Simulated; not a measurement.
# Hg2TlCo2, r2SCAN: a self-consistent calculation at fixed positions

Program: an electronic-structure code (development build), plane waves with its own PAW datasets. The cell is a known structure type with other elements put in, at an estimated volume. It was generated, and needn't be a real material.

## Input

Lengths are in Å, energies in eV and positions fractional. Keys for the starting density, mixing and convergence are left out.

```yaml
crystal:
  lattice:
    - [0.0, 3.826064, 0.0]
    - [3.826064, 0.0, 0.0]
    - [1.913032, 1.913032, -6.625299]
  atoms:
    - { symbol: Hg, position: [0.3474, 0.3474, 0.3052] }
    - { symbol: Hg, position: [0.6526, 0.6526, 0.6948] }
    - { symbol: Tl, position: [0.0, 0.0, 0.0] }
    - { symbol: Co, position: [0.75, 0.25, 0.5] }
    - { symbol: Co, position: [0.25, 0.75, 0.5] }
kpoints:
  mp_grid: { grid: [5, 5, 3], shift: [0.0, 0.0, 0.5] }
magnetization:
  spin_polarized: false
scf:
  occupations: { method: fermi_dirac, width: 0.0163 }
  lower_state_search: "off"
hamiltonian:
  pseudopotentials: { kind: paw }
  xc: r2scan
basis:
  ecutwfc: 500
```

## Result

- Free energy: -49370.7439 eV per cell, -9874.1488 eV per atom (its zero depends on the PAW datasets)
- Energy extrapolated to zero smearing: -49370.7403 eV per cell
- Valence electrons: 87
- k-points at the start of the run: 24
- Spin: not polarised

Electrons near each atom are the smooth valence density's integral over a sphere (radii in Å: Hg 1.40, Tl 1.40, Co 1.39). The spheres may overlap, only waves up to 11 Å⁻¹ are summed, and the values aren't ionic charges.

| Atom | Electrons |
|---|---|
| Hg 1 | 19.05 |
| Hg 2 | 19.05 |
| Tl 3 | 11.21 |
| Co 4 | 17.33 |
| Co 5 | 17.33 |

Long-wave Fourier components of the smooth valence density, as its integral over the cell times exp(-iG·r), in electrons:

| h k l | d, Å | Re | Im |
|---|---|---|---|
| 0 0 1 | 6.625 | -32.8 | 0.00 |
| 0 1 0 | 3.676 | -8.21 | 0.00 |
| 0 1 1 | 3.676 | -8.21 | 0.00 |
| 1 0 0 | 3.676 | -8.21 | 0.00 |
| 1 0 1 | 3.676 | -8.21 | 0.00 |
| 0 0 2 | 3.313 | 13.4 | 0.00 |
| 0 1 2 | 2.892 | 30.0 | 0.00 |
| 0 1 -1 | 2.892 | 30.0 | 0.00 |
| 1 0 2 | 2.892 | 30.0 | 0.00 |
| 1 0 -1 | 2.892 | 30.0 | 0.00 |
| 1 1 1 | 2.705 | 4.95 | 0.00 |
| 1 -1 0 | 2.705 | 4.95 | 0.00 |
| 1 1 0 | 2.505 | 21.2 | 0.00 |
| 1 1 2 | 2.505 | 21.2 | 0.00 |

This state isn't known to be the ground state.
